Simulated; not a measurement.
# YPd2Sn, PBE: a self-consistent calculation at fixed positions

Program: an electronic-structure code (development build), plane waves with its own PAW datasets. The cell is strained, with displaced atoms. It was generated, and needn't be a real material.

## Input

Lengths are in Å, energies in eV and positions fractional. Keys for the starting density, mixing and convergence are left out.

```yaml
crystal:
  lattice:
    - [0.035341, 3.338394, 3.370152]
    - [3.418616, 0.005566, 3.399927]
    - [3.371785, 3.321338, 0.052397]
  atoms:
    - { symbol: "Y", position: [0.492338, 0.500645, 0.45711] }
    - { symbol: Pd, position: [0.387358, 0.221693, 0.187564], spin: 1, spin_axis: [1.0, 0.0, 0.0] }
    - { symbol: Pd, position: [0.734305, 0.781442, 0.746794], spin: 1, spin_axis: [1.0, 0.0, 0.0] }
    - { symbol: Sn, position: [0.028441, 0.000408, 0.948156] }
kpoints:
  mp_grid: { grid: [5, 5, 5], shift: [0.5, 0.0, 0.5] }
magnetization:
  noncollinear: true
  spin_orbit: false
  spin_spiral: { q: [0.25, 0.0, 0.0] }
scf:
  occupations: { method: fermi_dirac, width: 0.0768 }
hamiltonian:
  pseudopotentials: { kind: paw }
  xc: pbe
basis:
  ecutwfc: 420
```

## Result

- Free energy: -23821.3725 eV per cell, -5955.3431 eV per atom (its zero depends on the PAW datasets)
- Energy extrapolated to zero smearing: -23821.3582 eV per cell
- Valence electrons: 61
- k-points at the start of the run: 63
- Spin: spinor wavefunctions, with every site's spin moment under 0.01 μB

Electrons near each atom are the smooth valence density's integral over a sphere (radii in Å: Y 1.40, Pd 1.40, Sn 1.40). The spheres may overlap, only waves up to 11 Å⁻¹ are summed, and the values aren't ionic charges.

| Atom | Electrons |
|---|---|
| Y 1 | 9.08 |
| Pd 2 | 17.49 |
| Pd 3 | 17.41 |
| Sn 4 | 12.42 |

Long-wave Fourier components of the smooth valence density, as the integral over the cell of the density times exp(-iG·r), in electrons:

| h k l | d, Å | Re | Im |
|---|---|---|---|
| 1 1 1 | 3.909 | 6.23 | -1.26 |
| 0 1 0 | 3.900 | 8.25 | -0.04 |
| 1 0 0 | 3.855 | -8.92 | 2.67 |
| 0 0 1 | 3.829 | 7.78 | 2.39 |
| 0 1 1 | 3.377 | -8.95 | -0.19 |
| 1 1 0 | 3.358 | -7.69 | 7.96 |
| 1 0 1 | 3.327 | -9.36 | 7.41 |
| 1 2 1 | 2.411 | 28.6 | -1.58 |
| 1 -1 0 | 2.374 | 23.7 | -6.25 |
| 2 1 1 | 2.372 | 23.0 | -7.19 |
| 1 1 2 | 2.366 | 27.3 | 5.32 |
| 0 1 -1 | 2.355 | 27.6 | -7.01 |
| 1 0 -1 | 2.353 | 21.3 | -11.9 |
| 0 2 1 | 2.047 | -5.81 | -0.58 |

This state isn't known to be the ground state.
